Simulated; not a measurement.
# Bi4Pb2InC9, r2SCAN: a self-consistent calculation at fixed positions

Program: an electronic-structure code (development build), plane waves with its own PAW datasets. The cell is a known structure type with other elements put in, at an estimated volume. It was generated, and needn't be a real material.

## Input

Lengths are in Å, energies in eV and positions fractional. Keys for the starting density, mixing and convergence are left out.

```yaml
crystal:
  lattice:
    - [0.0, 3.530647, 0.0]
    - [5.790226, -1.765323, 0.0]
    - [2.286056, 0.0, -13.139138]
  atoms:
    - { symbol: Bi, position: [0.74841, 0.49682, 0.87418] }
    - { symbol: Bi, position: [0.25159, 0.50318, 0.12582] }
    - { symbol: Bi, position: [0.34673, 0.69346, 0.56472] }
    - { symbol: Bi, position: [0.65327, 0.30654, 0.43528] }
    - { symbol: Pb, position: [0.04613, 0.09226, 0.68288] }
    - { symbol: Pb, position: [0.95387, 0.90774, 0.31712] }
    - { symbol: In, position: [0.0, 0.0, 0.0] }
    - { symbol: C, position: [0.6358, 0.2716, 0.0361] }
    - { symbol: C, position: [0.3642, 0.7284, 0.9639] }
    - { symbol: C, position: [0.1138, 0.2276, 0.844] }
    - { symbol: C, position: [0.8862, 0.7724, 0.156] }
    - { symbol: C, position: [0.0, 0.0, 0.5] }
    - { symbol: C, position: [0.7064, 0.4128, 0.6146] }
    - { symbol: C, position: [0.2936, 0.5872, 0.3854] }
    - { symbol: C, position: [0.4085, 0.817, 0.7266] }
    - { symbol: C, position: [0.5915, 0.183, 0.2734] }
kpoints:
  mp_grid: { grid: [5, 3, 2], shift: [0.0, 0.5, 0.0] }
magnetization:
  spin_polarized: false
scf:
  occupations: { method: cold, width: 0.0577 }
  lower_state_search: "off"
hamiltonian:
  pseudopotentials: { kind: paw }
  xc: r2scan
basis:
  ecutwfc: 500
```

## Result

- Free energy: -81327.3341 eV per cell, -5082.9584 eV per atom (its zero depends on the PAW datasets)
- Energy extrapolated to zero smearing: -81327.3361 eV per cell
- Valence electrons: 137
- k-points at the start of the run: 16
- Spin: not polarised

Electrons near each atom are the smooth valence density's integral over a sphere (radii in Å: Bi 1.40, Pb 1.40, In 1.40, C 1.06). The spheres may overlap, only waves up to 11 Å⁻¹ are summed, and the values aren't ionic charges.

| Atom | Electrons |
|---|---|
| Bi 1 | 12.79 |
| Bi 2 | 12.79 |
| Bi 3 | 12.86 |
| Bi 4 | 12.86 |
| Pb 5 | 12.06 |
| Pb 6 | 12.06 |
| In 7 | 11.56 |
| C 8 | 3.42 |
| C 9 | 3.42 |
| C 10 | 3.45 |
| C 11 | 3.45 |
| C 12 | 3.46 |
| C 13 | 3.43 |
| C 14 | 3.43 |
| C 15 | 3.37 |
| C 16 | 3.37 |

Long-wave Fourier components of the smooth valence density, as its integral over the cell times exp(-iG·r), in electrons:

| h k l | d, Å | Re | Im |
|---|---|---|---|
| 0 0 1 | 13.139 | -3.59 | 0.00 |
| 0 0 2 | 6.570 | 14.0 | 0.00 |
| 0 1 0 | 5.705 | -2.39 | 0.00 |
| 0 1 1 | 5.595 | -3.02 | 0.00 |
| 0 1 -1 | 4.933 | -8.44 | 0.00 |
| 0 1 2 | 4.727 | 0.70 | 0.00 |
| 0 0 3 | 4.380 | 7.85 | 0.00 |
| 0 1 -2 | 3.983 | -14.5 | 0.00 |
| 0 1 3 | 3.803 | 18.8 | 0.00 |
| 1 0 0 | 3.373 | 11.3 | 0.00 |
| 1 -1 0 | 3.373 | 11.3 | 0.00 |
| 1 0 1 | 3.308 | 9.39 | 0.00 |
| 1 -1 -1 | 3.308 | 9.39 | 0.00 |
| 0 0 4 | 3.285 | -10.6 | 0.00 |

This state isn't known to be the ground state.
